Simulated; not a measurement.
# H, PBE: a self-consistent calculation at fixed positions

Program: an electronic-structure code (development build), plane waves with its own PAW datasets. The system is an isolated atom, molecule or cluster in a periodic box.

## Input

Lengths are in Å, energies in eV and positions fractional. Keys for the starting density, mixing and convergence are left out.

```yaml
crystal:
  lattice:
    - [8.342032, 0.0, 0.0]
    - [0.0, 8.342032, 0.0]
    - [0.0, 0.0, 8.342032]
  atoms:
    - { symbol: H, position: [0.5, 0.5, 0.5], spin: 1.0 }
kpoints:
  mp_grid: { grid: [1, 1, 1], shift: [0.0, 0.0, 0.0] }
magnetization:
  spin_polarized: true
scf:
  occupations: { method: fermi_dirac, width: 0.0105 }
hamiltonian:
  pseudopotentials: { kind: paw }
  xc: pbe
basis:
  ecutwfc: 420
```

## Result

- Free energy: -13.6040 eV per cell, -13.6040 eV per atom (its zero depends on the PAW datasets)
- Energy extrapolated to zero smearing: -13.6040 eV per cell
- Valence electrons: 1
- k-points at the start of the run: 1
- Spin: collinear
- Total spin moment of the cell: about 1.0 μB

Electrons near each atom are the smooth valence density's integral over a sphere (radii in Å: H 0.66). The spheres may overlap, only waves up to 11 Å⁻¹ are summed, and the values aren't ionic charges. The spin moments are the program's own, from other spheres that don't overlap.

| Atom | Electrons | Spin moment, μB |
|---|---|---|
| H 1 | 0.45 | 1.00 |

Long-wave Fourier components of the smooth valence density, as its integral over the cell times exp(-iG·r), in electrons:

| h k l | d, Å | Re | Im |
|---|---|---|---|
| 0 0 1 | 8.342 | -0.92 | 0.00 |
| 0 1 0 | 8.342 | -0.92 | 0.00 |
| 1 0 0 | 8.342 | -0.92 | 0.00 |
| 0 1 1 | 5.899 | 0.85 | 0.00 |
| 0 1 -1 | 5.899 | 0.85 | 0.00 |
| 1 0 1 | 5.899 | 0.85 | 0.00 |
| 1 0 -1 | 5.899 | 0.85 | 0.00 |
| 1 1 0 | 5.899 | 0.85 | 0.00 |
| 1 -1 0 | 5.899 | 0.85 | 0.00 |
| 1 1 1 | 4.816 | -0.79 | 0.00 |
| 1 1 -1 | 4.816 | -0.79 | 0.00 |
| 1 -1 1 | 4.816 | -0.79 | 0.00 |
| 1 -1 -1 | 4.816 | -0.79 | 0.00 |
| 0 0 2 | 4.171 | 0.73 | 0.00 |

This state isn't known to be the ground state.
